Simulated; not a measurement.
# Bi2K4Ag2, PBE: a self-consistent calculation at fixed positions

Program: an electronic-structure code (development build), plane waves with its own PAW datasets. The cell is a crystal's, with a point defect. It was generated, and needn't be a real material.

## Input

Lengths are in Å, energies in eV and positions fractional. Keys for the starting density, mixing and convergence are left out.

```yaml
crystal:
  lattice:
    - [5.303198, 4.452492, -0.133557]
    - [5.365859, -4.531455, -0.08445]
    - [0.130681, 0.037094, -6.323145]
  atoms:
    - { symbol: Bi, position: [0.226563, 0.784822, 0.736651] }
    - { symbol: Bi, position: [0.791405, 0.222021, 0.241524] }
    - { symbol: K, position: [0.511742, 0.506873, 0.000886] }
    - { symbol: Ag, position: [0.495398, 0.533259, 0.479189] }
    - { symbol: K, position: [0.670552, 0.013638, 0.763512] }
    - { symbol: Ag, position: [0.301654, 0.011972, 0.253884] }
    - { symbol: K, position: [0.991229, 0.670728, 0.264541] }
    - { symbol: K, position: [0.985438, 0.354665, 0.741881] }
kpoints:
  mp_grid: { grid: [3, 3, 3], shift: [0.5, 0.0, 0.5] }
magnetization:
  spin_polarized: false
scf:
  occupations: { method: gaussian, width: 0.0336 }
  lower_state_search: "off"
hamiltonian:
  pseudopotentials: { kind: paw }
  xc: pbe
basis:
  ecutwfc: 420
```

## Result

- Free energy: -46125.4766 eV per cell, -5765.6846 eV per atom (its zero depends on the PAW datasets)
- Energy extrapolated to zero smearing: -46125.4766 eV per cell
- Valence electrons: 104
- k-points at the start of the run: 14
- Spin: not polarised

Electrons near each atom are the smooth valence density's integral over a sphere (radii in Å: Bi 1.40, K 1.40, Ag 1.40). The spheres may overlap, only waves up to 11 Å⁻¹ are summed, and the values aren't ionic charges.

| Atom | Electrons |
|---|---|
| Bi 1 | 12.88 |
| Bi 2 | 12.88 |
| K 3 | 7.95 |
| Ag 4 | 17.97 |
| K 5 | 7.83 |
| Ag 6 | 17.79 |
| K 7 | 7.83 |
| K 8 | 7.84 |

Long-wave Fourier components of the smooth valence density, as the integral over the cell of the density times exp(-iG·r), in electrons:

| h k l | d, Å | Re | Im |
|---|---|---|---|
| 0 1 0 | 6.920 | -2.89 | 2.49 |
| 1 0 0 | 6.820 | -13.7 | -8.85 |
| 0 0 1 | 6.319 | -10.8 | -12.0 |
| 1 1 0 | 5.331 | 30.7 | -14.4 |
| 1 0 1 | 4.719 | 8.95 | 6.00 |
| 0 1 1 | 4.708 | -2.04 | -12.4 |
| 0 1 -1 | 4.626 | 20.4 | 2.74 |
| 1 0 -1 | 4.556 | 7.00 | 0.51 |
| 1 -1 0 | 4.491 | -13.6 | -6.59 |
| 1 1 1 | 4.160 | -18.0 | 3.85 |
| 1 1 -1 | 3.994 | 1.17 | 1.19 |
| 1 -1 1 | 3.681 | -28.2 | -5.30 |
| 1 -1 -1 | 3.641 | 12.9 | 1.25 |
| 0 2 0 | 3.460 | 16.4 | -7.68 |

This state isn't known to be the ground state.
